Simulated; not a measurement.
# RbCd4As3, PBEsol: a self-consistent calculation at fixed positions

Program: an electronic-structure code (development build), plane waves with its own PAW datasets. The cell is a known structure type with other elements put in, then strained and with its atoms displaced. It was generated, and needn't be a real material.

## Input

Lengths are in Å, energies in eV and positions fractional. Keys for the starting density, mixing and convergence are left out.

```yaml
crystal:
  lattice:
    - [4.542386, -0.020706, -0.000712]
    - [-0.020706, 4.527788, -0.004738]
    - [-0.001768, -0.011761, 11.30168]
  atoms:
    - { symbol: Rb, position: [0.950107, 0.975891, 0.489451] }
    - { symbol: Cd, position: [0.97321, 0.497184, 0.185242] }
    - { symbol: Cd, position: [0.499325, 0.977795, 0.137472] }
    - { symbol: Cd, position: [0.973648, 0.520822, 0.835913] }
    - { symbol: Cd, position: [0.409209, 0.013935, 0.854414] }
    - { symbol: As, position: [0.519738, 0.512591, 0.29755] }
    - { symbol: As, position: [0.541064, 0.500525, 0.714793] }
    - { symbol: As, position: [0.012827, 0.993583, 0.004904] }
kpoints:
  mp_grid: { grid: [4, 4, 2], shift: [0.5, 0.5, 0.5] }
magnetization:
  spin_polarized: false
scf:
  occupations: { method: fermi_dirac }
  lower_state_search: "off"
hamiltonian:
  pseudopotentials: { kind: paw }
  xc: pbesol
basis:
  ecutwfc: 420
```

## Result

- Free energy: -50393.0926 eV per cell, -6299.1366 eV per atom (its zero depends on the PAW datasets)
- Energy extrapolated to zero smearing: -50393.0921 eV per cell
- Valence electrons: 134
- k-points at the start of the run: 16
- Spin: not polarised

Electrons near each atom are the smooth valence density's integral over a sphere (radii in Å: Rb 1.40, Cd 1.40, As 1.40). The spheres may overlap, only waves up to 11 Å⁻¹ are summed, and the values aren't ionic charges.

| Atom | Electrons |
|---|---|
| Rb 1 | 7.43 |
| Cd 2 | 18.78 |
| Cd 3 | 18.72 |
| Cd 4 | 18.81 |
| Cd 5 | 18.78 |
| As 6 | 14.02 |
| As 7 | 14.02 |
| As 8 | 14.09 |

Long-wave Fourier components of the smooth valence density, as its integral over the cell times exp(-iG·r), in electrons:

| h k l | d, Å | Re | Im |
|---|---|---|---|
| 0 0 1 | 11.302 | 40.7 | -1.26 |
| 0 0 2 | 5.651 | -30.6 | 4.24 |
| 1 0 0 | 4.542 | -4.18 | 2.12 |
| 0 1 0 | 4.528 | -6.59 | 5.16 |
| 1 0 -1 | 4.215 | 2.90 | -6.71 |
| 1 0 1 | 4.214 | 13.9 | -6.93 |
| 0 1 -1 | 4.206 | 16.4 | 0.25 |
| 0 1 1 | 4.200 | 19.8 | 1.50 |
| 0 0 3 | 3.767 | -34.4 | -0.08 |
| 1 0 -2 | 3.541 | 15.7 | -7.09 |
| 1 0 2 | 3.540 | 30.7 | -0.69 |
| 0 1 -2 | 3.537 | 45.3 | 3.63 |
| 0 1 2 | 3.530 | 46.9 | -4.20 |
| 1 -1 0 | 3.221 | -16.7 | -16.6 |

This state isn't known to be the ground state.
